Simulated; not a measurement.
# Y3Ag3Ge3, PBE: a self-consistent calculation at fixed positions

Program: an electronic-structure code (development build), plane waves with its own PAW datasets. The cell is a known structure type with other elements put in, then strained and with its atoms displaced. It was generated, and needn't be a real material.

## Input

Lengths are in Å, energies in eV and positions fractional. Keys for the starting density, mixing and convergence are left out.

```yaml
crystal:
  lattice:
    - [7.074145, 0.004592, -0.055998]
    - [-3.533096, 6.159914, 0.030411]
    - [-0.033082, 0.001646, 4.03315]
  atoms:
    - { symbol: "Y", position: [0.59141, 0.013499, 0.983815] }
    - { symbol: "Y", position: [0.41707, 0.411087, 0.005646] }
    - { symbol: "Y", position: [0.012602, 0.58724, 0.992382] }
    - { symbol: Ag, position: [0.330801, 0.661601, 0.497178] }
    - { symbol: Ag, position: [0.668448, 0.329283, 0.523176] }
    - { symbol: Ag, position: [0.005796, 0.008795, 0.994181] }
    - { symbol: Ge, position: [0.254665, 0.004729, 0.494956] }
    - { symbol: Ge, position: [0.756403, 0.761312, 0.493904] }
    - { symbol: Ge, position: [0.992707, 0.248718, 0.514643] }
kpoints:
  mp_grid: { grid: [3, 3, 5], shift: [0.5, 0.5, 0.0] }
magnetization:
  spin_polarized: false
scf:
  occupations: { method: fermi_dirac, width: 0.0494 }
  lower_state_search: "off"
hamiltonian:
  pseudopotentials: { kind: paw }
  xc: pbe
basis:
  ecutwfc: 420
```

## Result

- Free energy: -47205.7600 eV per cell, -5245.0844 eV per atom (its zero depends on the PAW datasets)
- Energy extrapolated to zero smearing: -47205.7424 eV per cell
- Valence electrons: 132
- k-points at the start of the run: 23
- Spin: not polarised

Electrons near each atom are the smooth valence density's integral over a sphere (radii in Å: Y 1.40, Ag 1.40, Ge 1.40). The spheres may overlap, only waves up to 11 Å⁻¹ are summed, and the values aren't ionic charges.

| Atom | Electrons |
|---|---|
| Y 1 | 8.97 |
| Y 2 | 8.94 |
| Y 3 | 8.94 |
| Ag 4 | 18.36 |
| Ag 5 | 18.40 |
| Ag 6 | 18.35 |
| Ge 7 | 13.02 |
| Ge 8 | 12.96 |
| Ge 9 | 13.05 |

Long-wave Fourier components of the smooth valence density, as the integral over the cell of the density times exp(-iG·r), in electrons:

| h k l | d, Å | Re | Im |
|---|---|---|---|
| 0 1 0 | 6.162 | 7.18 | -2.68 |
| 1 0 0 | 6.138 | 6.76 | -0.38 |
| 1 -1 0 | 6.131 | 4.88 | 0.99 |
| 0 0 1 | 4.033 | -27.3 | 3.52 |
| 1 1 0 | 3.554 | 24.5 | -7.41 |
| 1 -2 0 | 3.550 | 25.3 | -10.7 |
| 2 -1 0 | 3.537 | 22.5 | 9.81 |
| 1 -1 -1 | 3.392 | 12.5 | 1.27 |
| 1 0 -1 | 3.392 | 14.6 | -1.55 |
| 0 1 1 | 3.376 | 15.0 | -0.89 |
| 0 1 -1 | 3.373 | 8.78 | -0.62 |
| 1 0 1 | 3.350 | 9.90 | -0.45 |
| 1 -1 1 | 3.347 | 13.3 | -2.49 |
| 0 2 0 | 3.081 | 0.35 | -2.36 |

This state isn't known to be the ground state.
